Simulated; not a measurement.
# Co4Rh3PtIr4, r2SCAN: a self-consistent calculation at fixed positions

Program: an electronic-structure code (development build), plane waves with its own PAW datasets. The cell is a crystal's, with a point defect. It was generated, and needn't be a real material.

## Input

Lengths are in Å, energies in eV and positions fractional. Keys for the starting density, mixing and convergence are left out.

```yaml
crystal:
  lattice:
    - [0.135445, 4.538598, 3.335129]
    - [-0.162082, -4.535853, 3.331493]
    - [5.164533, 0.170458, -3.35369]
  atoms:
    - { symbol: Co, position: [0.701236, 0.331474, 0.971865] }
    - { symbol: Co, position: [0.342118, 0.736723, 0.016876] }
    - { symbol: Co, position: [0.486393, 0.620429, 0.562291] }
    - { symbol: Co, position: [0.061376, 0.966559, 0.466945] }
    - { symbol: Rh, position: [0.847548, 0.538157, 0.722832] }
    - { symbol: Rh, position: [0.787529, 0.130793, 0.256221] }
    - { symbol: Pt, position: [0.874402, 0.019377, 0.736524] }
    - { symbol: Rh, position: [0.321833, 0.107177, 0.223261] }
    - { symbol: Ir, position: [0.647012, 0.618952, 0.266139] }
    - { symbol: Ir, position: [0.357382, 0.390813, 0.727006] }
    - { symbol: Ir, position: [0.137396, 0.608151, 0.242143] }
    - { symbol: Ir, position: [0.38786, 0.906378, 0.787931] }
kpoints:
  mp_grid: { grid: [4, 4, 4], shift: [0.0, 0.0, 0.5] }
magnetization:
  spin_polarized: false
scf:
  occupations: { method: fermi_dirac, width: 0.0903 }
  lower_state_search: "off"
hamiltonian:
  pseudopotentials: { kind: paw }
  xc: r2scan
basis:
  ecutwfc: 500
```

## Result

- Free energy: -100087.5256 eV per cell, -8340.6271 eV per atom (its zero depends on the PAW datasets)
- Energy extrapolated to zero smearing: -100087.3163 eV per cell
- Valence electrons: 205
- k-points at the start of the run: 32
- Spin: not polarised

Electrons near each atom are the smooth valence density's integral over a sphere (radii in Å: Co 1.39, Rh 1.40, Pt 1.40, Ir 1.40). The spheres may overlap, only waves up to 11 Å⁻¹ are summed, and the values aren't ionic charges.

| Atom | Electrons |
|---|---|
| Co 1 | 18.65 |
| Co 2 | 19.22 |
| Co 3 | 19.30 |
| Co 4 | 18.67 |
| Rh 5 | 16.44 |
| Rh 6 | 16.47 |
| Pt 7 | 17.45 |
| Rh 8 | 16.70 |
| Ir 9 | 16.71 |
| Ir 10 | 17.00 |
| Ir 11 | 16.51 |
| Ir 12 | 17.12 |

Long-wave Fourier components of the smooth valence density, as its integral over the cell times exp(-iG·r), in electrons:

| h k l | d, Å | Re | Im |
|---|---|---|---|
| 0 0 1 | 5.143 | -0.16 | 3.80 |
| 0 1 -1 | 4.849 | -4.63 | -2.92 |
| 1 0 0 | 4.827 | -16.4 | -1.15 |
| 1 0 -1 | 4.699 | -10.1 | 7.25 |
| 0 1 0 | 4.671 | -3.12 | 14.4 |
| 1 -1 0 | 4.530 | -0.71 | -1.13 |
| 1 -1 1 | 3.516 | -48.2 | 2.98 |
| 1 1 -1 | 3.333 | -2.99 | -3.46 |
| 1 -1 -1 | 3.293 | -39.0 | -12.5 |
| 0 1 -2 | 2.951 | -8.58 | -2.35 |
| 1 0 1 | 2.934 | -17.7 | -3.98 |
| 1 0 -2 | 2.848 | -1.35 | -16.6 |
| 0 1 1 | 2.831 | -6.69 | -14.6 |
| 1 1 -2 | 2.807 | 40.3 | -20.8 |

This state isn't known to be the ground state.
